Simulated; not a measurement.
# NiCr, PBE: a self-consistent calculation at fixed positions

Program: an electronic-structure code (development build), plane waves with its own PAW datasets. The cell is a known structure type with other elements put in, at an estimated volume. It was generated, and needn't be a real material.

## Input

Lengths are in Å, energies in eV and positions fractional. Keys for the starting density, mixing and convergence are left out.

```yaml
crystal:
  lattice:
    - [3.66121057, 1.83060529, 1.83060529]
    - [1.83060529, 3.66121057, 1.83060529]
    - [1.83060529, 1.83060529, 3.66121057]
  atoms:
    - { symbol: Ni, position: [0.0, 0.0, 0.0], spin: 1.21, spin_axis: [0.0, 0.0, 1.0] }
    - { symbol: Cr, position: [0.5, 0.5, 0.5], spin: 1.81, spin_axis: [0.86603, 0.0, -0.5] }
kpoints:
  mp_grid: { grid: [8, 8, 8], shift: [0.0, 0.0, 0.0] }
magnetization:
  noncollinear: true
  spin_orbit: false
scf:
  occupations: { method: fermi_dirac }
hamiltonian:
  pseudopotentials: { kind: paw }
  xc: pbe
basis:
  ecutwfc: 420
```

## Result

The moments were held by a constraint that the input above leaves out: spin_locking {"lock_directions": true}.

- Free energy: -9217.0940 eV per cell, -4608.5470 eV per atom (its zero depends on the PAW datasets)
- Energy extrapolated to zero smearing: -9217.0355 eV per cell
- Valence electrons: 32
- k-points at the start of the run: 65
- Spin: spinor wavefunctions, with every site's spin moment under 0.01 μB

Electrons near each atom are the smooth valence density's integral over a sphere (radii in Å: Ni 1.38, Cr 1.40). The spheres may overlap, only waves up to 11 Å⁻¹ are summed, and the values aren't ionic charges.

| Atom | Electrons |
|---|---|
| Ni 1 | 17.80 |
| Cr 2 | 13.65 |

Long-wave Fourier components of the smooth valence density, as its integral over the cell times exp(-iG·r), in electrons:

| h k l | d, Å | Re | Im |
|---|---|---|---|
| 1 1 1 | 4.228 | 4.22 | 0.00 |
| 0 0 1 | 2.208 | 4.05 | 0.00 |
| 0 1 0 | 2.208 | 4.05 | 0.00 |
| 1 0 0 | 2.208 | 4.05 | 0.00 |
| 2 2 2 | 2.114 | 17.9 | 0.00 |
| 0 1 1 | 2.114 | 17.8 | 0.00 |
| 1 0 1 | 2.114 | 17.8 | 0.00 |
| 1 1 0 | 2.114 | 17.8 | 0.00 |
| 1 2 1 | 1.831 | 15.6 | 0.00 |
| 1 1 2 | 1.831 | 15.6 | 0.00 |
| 2 1 1 | 1.831 | 15.6 | 0.00 |
| 1 2 2 | 1.680 | 3.56 | 0.00 |
| 2 2 1 | 1.680 | 3.56 | 0.00 |
| 2 1 2 | 1.680 | 3.56 | 0.00 |
